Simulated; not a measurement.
# Sm4Ni4Al16Fe, a composed functional: a self-consistent calculation at fixed positions

Program: an electronic-structure code (development build), plane waves with its own PAW datasets. The cell is a crystal's, with a point defect. It was generated, and needn't be a real material.

## Input

Lengths are in Å, energies in eV and positions fractional. Keys for the starting density, mixing and convergence are left out.

```yaml
crystal:
  lattice:
    - [8.521972, -0.073125, 0.009575]
    - [2.200059, -7.939934, 0.016772]
    - [-0.007728, 0.012199, -6.762226]
  atoms:
    - { symbol: Sm, position: [0.187828, 0.241314, 0.760698] }
    - { symbol: Sm, position: [0.704009, 0.236785, 0.778527] }
    - { symbol: Sm, position: [0.285036, 0.785834, 0.227392] }
    - { symbol: Sm, position: [0.799154, 0.768371, 0.248737] }
    - { symbol: Ni, position: [0.34174, 0.567524, 0.76006] }
    - { symbol: Ni, position: [0.860867, 0.563867, 0.753676] }
    - { symbol: Ni, position: [0.140929, 0.438554, 0.23232] }
    - { symbol: Ni, position: [0.644867, 0.448177, 0.280073] }
    - { symbol: Al, position: [0.086322, 0.618528, 0.956797] }
    - { symbol: Al, position: [0.598465, 0.615879, 0.937276] }
    - { symbol: Al, position: [0.405915, 0.365773, 0.475217] }
    - { symbol: Al, position: [0.899865, 0.383917, 0.452] }
    - { symbol: Al, position: [0.403936, 0.345166, 0.034301] }
    - { symbol: Al, position: [0.893999, 0.376154, 0.04925] }
    - { symbol: Al, position: [0.104779, 0.613377, 0.550392] }
    - { symbol: Al, position: [0.593031, 0.603927, 0.543644] }
    - { symbol: Al, position: [0.303341, 0.842485, 0.743551] }
    - { symbol: Al, position: [0.777358, 0.859789, 0.759298] }
    - { symbol: Al, position: [0.201227, 0.185607, 0.257127] }
    - { symbol: Al, position: [0.723001, 0.131009, 0.251107] }
    - { symbol: Al, position: [0.031313, 0.96296, 0.023928] }
    - { symbol: Al, position: [0.493697, 0.984219, 0.998858] }
    - { symbol: Al, position: [0.993259, 0.992472, 0.501473] }
    - { symbol: Al, position: [0.485719, 0.00335, 0.506016] }
    - { symbol: Fe, position: [0.048948, 0.83108, 0.740433] }
kpoints:
  mp_grid: { grid: [3, 3, 3], shift: [0.0, 0.0, 0.0] }
magnetization:
  spin_polarized: false
scf:
  occupations: { method: fermi_dirac }
  lower_state_search: "off"
hamiltonian:
  pseudopotentials: { kind: paw }
  xc:
    exchange: { pbe: { weight: 1.0, kappa: 0.676, mu: 0.2171 } }
    correlation: pbe
basis:
  ecutwfc: 420
```

## Result

- Free energy: -69347.8031 eV per cell, -2773.9121 eV per atom (its zero depends on the PAW datasets)
- Energy extrapolated to zero smearing: -69346.1600 eV per cell
- Valence electrons: 200
- k-points at the start of the run: 14
- Spin: not polarised

Electrons near each atom are the smooth valence density's integral over a sphere (radii in Å: Sm 1.40, Ni 1.38, Al 1.40, Fe 1.40). The spheres may overlap, only waves up to 11 Å⁻¹ are summed, and the values aren't ionic charges.

| Atom | Electrons |
|---|---|
| Sm 1 | 13.73 |
| Sm 2 | 13.75 |
| Sm 3 | 13.77 |
| Sm 4 | 13.73 |
| Ni 5 | 17.92 |
| Ni 6 | 17.85 |
| Ni 7 | 18.00 |
| Ni 8 | 17.84 |
| Al 9 | 2.50 |
| Al 10 | 2.15 |
| Al 11 | 2.09 |
| Al 12 | 2.20 |
| Al 13 | 2.10 |
| Al 14 | 2.21 |
| Al 15 | 2.48 |
| Al 16 | 2.31 |
| Al 17 | 2.45 |
| Al 18 | 2.25 |
| Al 19 | 2.42 |
| Al 20 | 1.99 |
| Al 21 | 2.30 |
| Al 22 | 1.96 |
| Al 23 | 2.35 |
| Al 24 | 1.90 |
| Fe 25 | 16.70 |

Long-wave Fourier components of the smooth valence density, as its integral over the cell times exp(-iG·r), in electrons:

| h k l | d, Å | Re | Im |
|---|---|---|---|
| 1 0 0 | 8.193 | 19.0 | -5.75 |
| 0 1 0 | 7.921 | -48.4 | 14.7 |
| 0 0 1 | 6.762 | 4.59 | 15.6 |
| 1 1 0 | 6.689 | 8.90 | 9.35 |
| 1 0 -1 | 5.218 | -3.90 | -18.0 |
| 1 0 1 | 5.212 | 6.68 | 9.29 |
| 0 1 -1 | 5.152 | -4.03 | -4.90 |
| 0 1 1 | 5.134 | 5.02 | 3.76 |
| 1 -1 0 | 5.043 | 0.30 | -14.6 |
| 1 1 -1 | 4.765 | 9.37 | -8.76 |
| 1 1 1 | 4.746 | -13.1 | 12.7 |
| 2 1 0 | 4.132 | -20.1 | 6.08 |
| 2 0 0 | 4.096 | -37.3 | -11.2 |
| 1 -1 1 | 4.046 | 4.98 | 4.88 |

This state isn't known to be the ground state.
